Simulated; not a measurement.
# Y3AlB4, r2SCAN: a self-consistent calculation at fixed positions

Program: an electronic-structure code (development build), plane waves with its own PAW datasets. The cell is a known structure type with other elements put in, then strained and with its atoms displaced. It was generated, and needn't be a real material.

## Input

Lengths are in Å, energies in eV and positions fractional. Keys for the starting density, mixing and convergence are left out.

```yaml
crystal:
  lattice:
    - [3.359999, 0.038492, -0.00181]
    - [0.038781, 3.377995, -0.007969]
    - [-0.004932, -0.021555, 9.13373]
  atoms:
    - { symbol: "Y", position: [0.50367, 0.969216, 0.006283] }
    - { symbol: "Y", position: [0.957544, 0.979028, 0.30013] }
    - { symbol: "Y", position: [0.965958, 0.98119, 0.715074] }
    - { symbol: Al, position: [0.512065, 0.485533, 0.50245] }
    - { symbol: B, position: [0.033147, 0.498503, 0.110727] }
    - { symbol: B, position: [0.962623, 0.507158, 0.8902] }
    - { symbol: B, position: [0.50733, 0.507695, 0.228326] }
    - { symbol: B, position: [0.481574, 0.524613, 0.785933] }
kpoints:
  mp_grid: { grid: [5, 5, 2], shift: [0.0, 0.5, 0.0] }
magnetization:
  spin_polarized: false
scf:
  occupations: { method: fermi_dirac }
  lower_state_search: "off"
hamiltonian:
  pseudopotentials: { kind: paw }
  xc: r2scan
basis:
  ecutwfc: 500
```

## Result

- Free energy: -12746.3242 eV per cell, -1593.2905 eV per atom (its zero depends on the PAW datasets)
- Energy extrapolated to zero smearing: -12746.2844 eV per cell
- Valence electrons: 48
- k-points at the start of the run: 26
- Spin: not polarised

Electrons near each atom are the smooth valence density's integral over a sphere (radii in Å: Y 1.40, Al 1.40, B 1.15). The spheres may overlap, only waves up to 11 Å⁻¹ are summed, and the values aren't ionic charges.

| Atom | Electrons |
|---|---|
| Y 1 | 9.39 |
| Y 2 | 9.41 |
| Y 3 | 9.45 |
| Al 4 | 2.11 |
| B 5 | 3.03 |
| B 6 | 3.13 |
| B 7 | 3.02 |
| B 8 | 3.06 |

Long-wave Fourier components of the smooth valence density, as its integral over the cell times exp(-iG·r), in electrons:

| h k l | d, Å | Re | Im |
|---|---|---|---|
| 0 0 1 | 9.134 | 7.47 | -0.16 |
| 0 0 2 | 4.567 | -7.42 | 0.99 |
| 0 1 0 | 3.377 | 10.7 | 3.14 |
| 1 0 0 | 3.359 | 4.79 | 3.03 |
| 0 1 -1 | 3.172 | 0.51 | 0.97 |
| 0 1 1 | 3.163 | 0.26 | 0.90 |
| 1 0 -1 | 3.154 | -6.13 | -1.11 |
| 1 0 1 | 3.152 | -6.00 | -0.21 |
| 0 0 3 | 3.045 | 9.47 | -1.51 |
| 0 1 -2 | 2.722 | -1.65 | -0.58 |
| 0 1 2 | 2.709 | -2.03 | -0.20 |
| 1 0 -2 | 2.707 | -9.13 | -2.55 |
| 1 0 2 | 2.705 | -10.7 | -0.80 |
| 1 1 0 | 2.409 | 3.52 | 1.93 |

This state isn't known to be the ground state.
